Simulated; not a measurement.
# Au4Sc2, a composed functional: a self-consistent calculation at fixed positions

Program: an electronic-structure code (development build), plane waves with its own PAW datasets. The cell is a known structure type with other elements put in, at an estimated volume. It was generated, and needn't be a real material.

## Input

Lengths are in Å, energies in eV and positions fractional. Keys for the starting density, mixing and convergence are left out.

```yaml
crystal:
  lattice:
    - [0.0, 3.889761, 3.889761]
    - [3.889761, 0.0, 3.889761]
    - [3.889761, 3.889761, 0.0]
  atoms:
    - { symbol: Au, position: [0.625, 0.625, 0.625] }
    - { symbol: Au, position: [0.125, 0.625, 0.625] }
    - { symbol: Au, position: [0.625, 0.625, 0.125] }
    - { symbol: Au, position: [0.625, 0.125, 0.625] }
    - { symbol: Sc, position: [0.0, 0.0, 0.0] }
    - { symbol: Sc, position: [0.25, 0.25, 0.25] }
kpoints:
  mp_grid: { grid: [4, 4, 4], shift: [0.0, 0.0, 0.0] }
magnetization:
  spin_polarized: false
scf:
  occupations: { method: methfessel_paxton, width: 0.137 }
  lower_state_search: "off"
hamiltonian:
  pseudopotentials: { kind: paw }
  xc: { exchange: r2scan, correlation: pbe }
basis:
  ecutwfc: 500
```

## Result

- Free energy: -56930.0452 eV per cell, -9488.3409 eV per atom (its zero depends on the PAW datasets)
- Energy extrapolated to zero smearing: -56930.0437 eV per cell
- Valence electrons: 98
- k-points at the start of the run: 8
- Spin: not polarised

Electrons near each atom are the smooth valence density's integral over a sphere (radii in Å: Au 1.40, Sc 1.40). The spheres may overlap, only waves up to 11 Å⁻¹ are summed, and the values aren't ionic charges.

| Atom | Electrons |
|---|---|
| Au 1 | 17.99 |
| Au 2 | 17.99 |
| Au 3 | 17.99 |
| Au 4 | 17.99 |
| Sc 5 | 9.24 |
| Sc 6 | 9.24 |

Long-wave Fourier components of the smooth valence density, as its integral over the cell times exp(-iG·r), in electrons:

| h k l | d, Å | Re | Im |
|---|---|---|---|
| 1 1 1 | 4.492 | -13.3 | -13.3 |
| 0 0 1 | 4.492 | -13.3 | 13.3 |
| 0 1 0 | 4.492 | -13.3 | 13.3 |
| 1 0 0 | 4.492 | -13.3 | 13.3 |
| 1 1 2 | 2.751 | 11.4 | 0.00 |
| 1 2 1 | 2.751 | 11.4 | 0.00 |
| 1 -1 0 | 2.751 | 11.4 | 0.00 |
| 2 1 1 | 2.751 | 11.4 | 0.00 |
| 0 1 -1 | 2.751 | 11.4 | 0.00 |
| 1 0 -1 | 2.751 | 11.4 | 0.00 |
| 0 2 1 | 2.346 | 17.6 | 17.6 |
| 1 2 2 | 2.346 | 17.6 | -17.6 |
| 2 0 1 | 2.346 | 17.6 | 17.6 |
| 2 1 2 | 2.346 | 17.6 | -17.6 |

This state isn't known to be the ground state.
